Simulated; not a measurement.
# WCo4, HSE06: a self-consistent calculation at fixed positions

Program: an electronic-structure code (development build), plane waves with its own PAW datasets. The cell is a known structure type with other elements put in, then strained and with its atoms displaced. It was generated, and needn't be a real material.

## Input

Lengths are in Å, energies in eV and positions fractional. Keys for the starting density, mixing and convergence are left out.

```yaml
crystal:
  lattice:
    - [-0.00157, 0.003133, 3.536889]
    - [2.874764, -2.903787, 1.764671]
    - [2.828066, 2.855519, -1.76719]
  atoms:
    - { symbol: W, position: [0.989706, 0.996532, 0.000985] }
    - { symbol: Co, position: [0.403371, 0.854217, 0.604954] }
    - { symbol: Co, position: [0.187452, 0.410288, 0.801161] }
    - { symbol: Co, position: [0.612431, 0.196118, 0.405712] }
    - { symbol: Co, position: [0.747653, 0.591384, 0.148387] }
kpoints:
  mp_grid: { grid: [4, 3, 3], shift: [0, 0, 0] }
magnetization:
  spin_polarized: false
scf:
  occupations: { method: fermi_dirac }
hamiltonian:
  pseudopotentials: { kind: paw }
  xc: hse06
basis:
  ecutwfc: 420
```

## Result

The hybrid ran on the mesh above. Its free energy and density were then corrected to a 6×5×5 mesh, by adding the change that a PBE run showed between the two meshes.

- Free energy: -30877.5347 eV per cell, -6175.5069 eV per atom (its zero depends on the PAW datasets)
- Valence electrons: 82
- k-points at the start of the run: 19
- Spin: not polarised

Electrons near each atom are the smooth valence density's integral over a sphere (radii in Å: W 1.40, Co 1.39). The spheres may overlap, only waves up to 11 Å⁻¹ are summed, and the values aren't ionic charges.

| Atom | Electrons |
|---|---|
| W 1 | 12.79 |
| Co 2 | 17.30 |
| Co 3 | 17.21 |
| Co 4 | 17.17 |
| Co 5 | 17.22 |

Long-wave Fourier components of the smooth valence density, as its integral over the cell times exp(-iG·r), in electrons:

| h k l | d, Å | Re | Im |
|---|---|---|---|
| 0 1 0 | 4.088 | -1.01 | -1.82 |
| 0 0 1 | 4.019 | -0.56 | 2.80 |
| 1 0 0 | 3.017 | -8.12 | 2.47 |
| 1 1 -1 | 3.012 | -2.11 | 4.12 |
| 1 0 -1 | 3.007 | -5.38 | -0.52 |
| 1 1 0 | 3.005 | -5.87 | -3.63 |
| 0 1 -1 | 2.881 | -11.2 | 3.30 |
| 0 1 1 | 2.851 | -12.9 | 4.68 |
| 1 -1 0 | 2.091 | -6.66 | -0.22 |
| 1 2 -1 | 2.087 | -9.17 | 6.86 |
| 1 -1 -1 | 2.082 | 42.9 | 3.95 |
| 1 2 0 | 2.079 | 40.2 | -2.55 |
| 1 0 1 | 2.072 | 41.3 | 5.28 |
| 1 1 -2 | 2.070 | 42.6 | -4.61 |

This state isn't known to be the ground state.
